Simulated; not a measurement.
# Er3Ni9, a composed functional: a self-consistent calculation at fixed positions

Program: an electronic-structure code (development build), plane waves with its own PAW datasets. The cell is a known structure type with other elements put in, at an estimated volume. It was generated, and needn't be a real material.

## Input

Lengths are in Å, energies in eV and positions fractional. Keys for the starting density, mixing and convergence are left out.

```yaml
crystal:
  lattice:
    - [2.498957, 4.328319, 0.0]
    - [-2.498957, 4.328319, 0.0]
    - [-2.498957, 1.44277, 8.114138]
  atoms:
    - { symbol: Er, position: [0.14016, 0.71968, 0.42048] }
    - { symbol: Er, position: [0.85984, 0.28032, 0.57952] }
    - { symbol: Ni, position: [0.5, 0.0, 0.5] }
    - { symbol: Ni, position: [0.3334, 0.3332, 0.0002] }
    - { symbol: Ni, position: [0.6666, 0.6668, 0.9998] }
    - { symbol: Ni, position: [0.58406, 0.83188, 0.24318] }
    - { symbol: Ni, position: [0.58406, 0.34088, 0.24318] }
    - { symbol: Ni, position: [0.07506, 0.34088, 0.24318] }
    - { symbol: Ni, position: [0.41594, 0.16812, 0.75682] }
    - { symbol: Ni, position: [0.92494, 0.65912, 0.75682] }
    - { symbol: Ni, position: [0.41594, 0.65912, 0.75682] }
    - { symbol: Er, position: [0.0, 0.0, 0.0] }
kpoints:
  mp_grid: { grid: [4, 5, 3], shift: [0.0, 0.5, 0.5] }
magnetization:
  spin_polarized: false
scf:
  occupations: { method: fermi_dirac }
  lower_state_search: standard
hamiltonian:
  pseudopotentials: { kind: paw }
  xc: { exchange: r2scan, correlation: pbe }
basis:
  ecutwfc: 500
```

## Result

- Free energy: -88888.6279 eV per cell, -7407.3857 eV per atom (its zero depends on the PAW datasets)
- Energy extrapolated to zero smearing: -88887.8700 eV per cell
- Valence electrons: 228
- k-points at the start of the run: 31
- Spin: not polarised

Electrons near each atom are the smooth valence density's integral over a sphere (radii in Å: Er 1.40, Ni 1.38). The spheres may overlap, only waves up to 11 Å⁻¹ are summed, and the values aren't ionic charges.

| Atom | Electrons |
|---|---|
| Er 1 | 20.01 |
| Er 2 | 20.01 |
| Ni 3 | 17.77 |
| Ni 4 | 17.79 |
| Ni 5 | 17.79 |
| Ni 6 | 17.82 |
| Ni 7 | 17.82 |
| Ni 8 | 17.82 |
| Ni 9 | 17.82 |
| Ni 10 | 17.82 |
| Ni 11 | 17.82 |
| Er 12 | 19.99 |

Long-wave Fourier components of the smooth valence density, as its integral over the cell times exp(-iG·r), in electrons:

| h k l | d, Å | Re | Im |
|---|---|---|---|
| 0 0 1 | 8.114 | 6.19 | 0.00 |
| 0 1 1 | 4.261 | -17.6 | 0.00 |
| 1 1 0 | 4.261 | -17.6 | 0.00 |
| 1 0 0 | 4.261 | -17.6 | 0.00 |
| 1 0 -1 | 4.078 | -7.48 | 0.00 |
| 1 1 1 | 4.078 | -7.48 | 0.00 |
| 0 1 0 | 4.078 | -7.48 | 0.00 |
| 0 0 2 | 4.057 | -10.1 | 0.00 |
| 0 1 2 | 3.527 | 1.48 | 0.00 |
| 1 1 -1 | 3.527 | 1.48 | 0.00 |
| 1 0 1 | 3.527 | 1.48 | 0.00 |
| 1 0 -2 | 3.235 | -0.05 | 0.00 |
| 0 1 -1 | 3.235 | -0.04 | 0.00 |
| 1 1 2 | 3.235 | -0.05 | 0.00 |

This state isn't known to be the ground state.
